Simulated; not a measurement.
# Mg8S7, LDA: a self-consistent calculation at fixed positions

Program: an electronic-structure code (development build), plane waves with its own PAW datasets. The cell is a crystal's, with a point defect. It was generated, and needn't be a real material.

## Input

Lengths are in Å, energies in eV and positions fractional. Keys for the starting density, mixing and convergence are left out.

```yaml
crystal:
  lattice:
    - [0.0, 5.24373598, 5.24373598]
    - [5.24373598, 0.0, 5.24373598]
    - [5.24373598, 5.24373598, 0.0]
  atoms:
    - { symbol: Mg, position: [0.0, 0.0, 0.0] }
    - { symbol: Mg, position: [0.011252071, 0.011252071, 0.488747929], spin: 0.1667 }
    - { symbol: Mg, position: [0.011252071, 0.488747929, 0.011252071], spin: 0.1667 }
    - { symbol: Mg, position: [0.011252071, 0.488747929, 0.488747929], spin: 0.1667 }
    - { symbol: Mg, position: [0.488747929, 0.011252071, 0.011252071], spin: 0.1667 }
    - { symbol: Mg, position: [0.488747929, 0.011252071, 0.488747929], spin: 0.1667 }
    - { symbol: Mg, position: [0.488747929, 0.488747929, 0.011252071], spin: 0.1667 }
    - { symbol: Mg, position: [0.5, 0.5, 0.5] }
    - { symbol: S, position: [0.25, 0.25, 0.25] }
    - { symbol: S, position: [0.25, 0.25, 0.75] }
    - { symbol: S, position: [0.25, 0.75, 0.25] }
    - { symbol: S, position: [0.25, 0.75, 0.75] }
    - { symbol: S, position: [0.75, 0.25, 0.25] }
    - { symbol: S, position: [0.75, 0.25, 0.75] }
    - { symbol: S, position: [0.75, 0.75, 0.25] }
kpoints:
  mp_grid: { grid: [3, 3, 3], shift: [0.0, 0.0, 0.0] }
magnetization:
  spin_polarized: true
scf:
  occupations: { method: fermi_dirac }
hamiltonian:
  pseudopotentials: { kind: paw }
  xc: lda
basis:
  ecutwfc: 420
total_charge: 1
```

## Result

- Free energy: -21326.5208 eV per cell, -1421.7681 eV per atom (its zero depends on the PAW datasets)
- Energy extrapolated to zero smearing: -21326.5049 eV per cell
- Valence electrons: 121
- k-points at the start of the run: 4
- Spin: collinear, with every site's spin moment under 0.01 μB

Electrons near each atom are the smooth valence density's integral over a sphere (radii in Å: Mg 1.40, S 1.32). The spheres may overlap, only waves up to 11 Å⁻¹ are summed, and the values aren't ionic charges.

| Atom | Electrons |
|---|---|
| Mg 1 | 8.97 |
| Mg 2 | 8.92 |
| Mg 3 | 8.92 |
| Mg 4 | 8.92 |
| Mg 5 | 8.92 |
| Mg 6 | 8.92 |
| Mg 7 | 8.92 |
| Mg 8 | 8.97 |
| S 9 | 5.50 |
| S 10 | 5.38 |
| S 11 | 5.38 |
| S 12 | 5.38 |
| S 13 | 5.38 |
| S 14 | 5.38 |
| S 15 | 5.38 |

Long-wave Fourier components of the smooth valence density, as its integral over the cell times exp(-iG·r), in electrons:

| h k l | d, Å | Re | Im |
|---|---|---|---|
| 0 1 0 | 6.055 | 0.00 | -8.76 |
| 1 0 0 | 6.055 | 0.00 | -8.76 |
| 0 0 1 | 6.055 | 0.00 | -8.76 |
| 1 1 1 | 6.055 | 0.00 | 8.76 |
| 0 1 1 | 5.244 | 4.62 | 0.00 |
| 1 0 1 | 5.244 | 4.62 | 0.00 |
| 1 1 0 | 5.244 | 4.62 | 0.00 |
| 1 -1 0 | 3.708 | -3.27 | 0.00 |
| 1 2 1 | 3.708 | -3.27 | 0.00 |
| 2 1 1 | 3.708 | -3.27 | 0.00 |
| 0 1 -1 | 3.708 | -3.27 | 0.00 |
| 1 0 -1 | 3.708 | -3.27 | 0.00 |
| 1 1 2 | 3.708 | -3.27 | 0.00 |
| 0 2 1 | 3.162 | 0.00 | 1.92 |

This state isn't known to be the ground state.
